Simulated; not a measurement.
# Ce4In2, RPBE +U: a self-consistent calculation at fixed positions

Program: an electronic-structure code (development build), plane waves with its own PAW datasets. The cell is a known structure type with other elements put in, at an estimated volume. It was generated, and needn't be a real material.

## Input

Lengths are in Å, energies in eV and positions fractional. Keys for the starting density, mixing and convergence are left out.

```yaml
crystal:
  lattice:
    - [2.744551, 4.753698, 0.0]
    - [-2.744551, 4.753698, 0.0]
    - [0.0, 0.0, 6.85958]
  atoms:
    - { symbol: Ce, position: [0.3333, 0.3334, 0.75] }
    - { symbol: Ce, position: [0.6666, 0.6667, 0.25] }
    - { symbol: In, position: [0.3333, 0.3334, 0.25] }
    - { symbol: In, position: [0.6666, 0.6667, 0.75] }
    - { symbol: Ce, position: [0.0, 0.0, 0.0] }
    - { symbol: Ce, position: [0.0, 0.0, 0.5] }
kpoints:
  mp_grid: { grid: [4, 4, 3], shift: [0.0, 0.0, 0.0] }
magnetization:
  spin_polarized: false
scf:
  occupations: { method: fermi_dirac }
hamiltonian:
  pseudopotentials: { kind: paw }
  xc: rpbe
  hubbard: { projectors: atomic, sites: [{ species: Ce, l: f, u_eff: 4.76 }] }
basis:
  ecutwfc: 420
```

## Result

- Free energy: -37547.7031 eV per cell, -6257.9505 eV per atom (its zero depends on the PAW datasets)
- Energy extrapolated to zero smearing: -37547.4395 eV per cell
- Valence electrons: 74
- k-points at the start of the run: 26 (the crystal's symmetry wasn't imposed)
- Spin: not polarised

Electrons near each atom are the smooth valence density's integral over a sphere (radii in Å: Ce 1.40, In 1.40). The spheres may overlap, only waves up to 11 Å⁻¹ are summed, and the values aren't ionic charges.

| Atom | Electrons |
|---|---|
| Ce 1 | 9.35 |
| Ce 2 | 9.35 |
| In 3 | 11.56 |
| In 4 | 11.56 |
| Ce 5 | 9.34 |
| Ce 6 | 9.34 |

Eigenvalues of the Hubbard occupation matrices (for one spin):

- Ce 1 4f: 0.00 0.01 0.01 0.01 0.01 0.01 0.44
- Ce 2 4f: 0.00 0.01 0.01 0.01 0.01 0.01 0.44
- Ce 5 4f: 0.00 0.01 0.01 0.01 0.01 0.01 0.47
- Ce 6 4f: 0.00 0.01 0.01 0.01 0.01 0.01 0.47

Long-wave Fourier components of the smooth valence density, as its integral over the cell times exp(-iG·r), in electrons:

| h k l | d, Å | Re | Im |
|---|---|---|---|
| 0 1 0 | 4.754 | -2.40 | 0.00 |
| 1 0 0 | 4.754 | -2.39 | 0.00 |
| 1 1 0 | 4.754 | -2.39 | 0.00 |
| 0 1 1 | 3.907 | -4.74 | 0.00 |
| 0 1 -1 | 3.907 | 4.74 | 0.00 |
| 1 0 1 | 3.907 | -4.73 | 0.00 |
| 1 0 -1 | 3.907 | 4.73 | 0.00 |
| 1 1 1 | 3.907 | 4.74 | 0.00 |
| 1 1 -1 | 3.907 | -4.74 | 0.00 |
| 0 0 2 | 3.430 | -17.0 | 0.00 |
| 0 1 2 | 2.781 | 18.7 | -0.03 |
| 0 1 -2 | 2.781 | 18.7 | -0.03 |
| 1 0 2 | 2.781 | 18.6 | 0.03 |
| 1 0 -2 | 2.781 | 18.6 | 0.03 |

This state isn't known to be the ground state.
